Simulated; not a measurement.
# BrI2NLi6, PBE with spin-orbit coupling: a self-consistent calculation at fixed positions

Program: an electronic-structure code (development build), plane waves with its own PAW datasets. The cell is strained, with displaced atoms. It was generated, and needn't be a real material.

## Input

Lengths are in Å, energies in eV and positions fractional. Keys for the starting density, mixing and convergence are left out.

```yaml
crystal:
  lattice:
    - [0.018493, 4.544023, 4.522742]
    - [4.509182, 0.03845, 4.502785]
    - [4.552137, 4.567022, -0.004506]
  atoms:
    - { symbol: Br, position: [0.983176, 0.023525, 0.991958] }
    - { symbol: I, position: [0.747074, 0.764109, 0.699107] }
    - { symbol: I, position: [0.256121, 0.218389, 0.261371] }
    - { symbol: "N", position: [0.488917, 0.509382, 0.516545] }
    - { symbol: Li, position: [0.646947, 0.325881, 0.691904] }
    - { symbol: Li, position: [0.714968, 0.293172, 0.305432] }
    - { symbol: Li, position: [0.325491, 0.655742, 0.334996] }
    - { symbol: Li, position: [0.312242, 0.682894, 0.697207] }
    - { symbol: Li, position: [0.691075, 0.675881, 0.32063] }
    - { symbol: Li, position: [0.32297, 0.307783, 0.702522] }
kpoints:
  mp_grid: { grid: [4, 4, 4], shift: [0.5, 0.5, 0.0] }
magnetization:
  noncollinear: true
  spin_orbit: true
scf:
  occupations: { method: fermi_dirac }
hamiltonian:
  pseudopotentials: { kind: paw_fr }
  xc: pbe
basis:
  ecutwfc: 420
```

## Result

- Free energy: -19434.0843 eV per cell, -1943.4084 eV per atom (its zero depends on the PAW datasets)
- Energy extrapolated to zero smearing: -19434.0843 eV per cell
- Valence electrons: 64
- k-points at the start of the run: 32
- Spin: spinor wavefunctions, with every site's spin moment under 0.01 μB

Electrons near each atom are the smooth valence density's integral over a sphere (radii in Å: Br 1.40, I 1.40, N 1.02, Li 1.40). The spheres may overlap, only waves up to 11 Å⁻¹ are summed, and the values aren't ionic charges.

| Atom | Electrons |
|---|---|
| Br 1 | 6.11 |
| I 2 | 15.13 |
| I 3 | 15.13 |
| N 4 | 5.26 |
| Li 5 | 4.29 |
| Li 6 | 3.01 |
| Li 7 | 3.95 |
| Li 8 | 3.87 |
| Li 9 | 3.63 |
| Li 10 | 3.69 |

Long-wave Fourier components of the smooth valence density, as its integral over the cell times exp(-iG·r), in electrons:

| h k l | d, Å | Re | Im |
|---|---|---|---|
| 0 0 1 | 5.251 | -10.4 | 0.44 |
| 1 1 1 | 5.244 | -3.35 | 0.94 |
| 1 0 0 | 5.216 | -6.25 | 0.22 |
| 0 1 0 | 5.185 | -1.52 | -0.64 |
| 1 0 1 | 4.536 | -9.68 | -3.34 |
| 0 1 1 | 4.521 | -11.1 | -6.45 |
| 1 1 0 | 4.515 | -10.9 | -0.76 |
| 1 1 2 | 3.224 | 25.8 | 5.00 |
| 2 1 1 | 3.205 | 27.8 | 3.25 |
| 1 0 -1 | 3.203 | 26.2 | -1.14 |
| 0 1 -1 | 3.194 | 26.4 | -2.16 |
| 1 2 1 | 3.186 | 26.4 | 3.98 |
| 1 -1 0 | 3.181 | 27.1 | 0.05 |
| 2 1 2 | 2.745 | -6.03 | -0.07 |

This state isn't known to be the ground state.
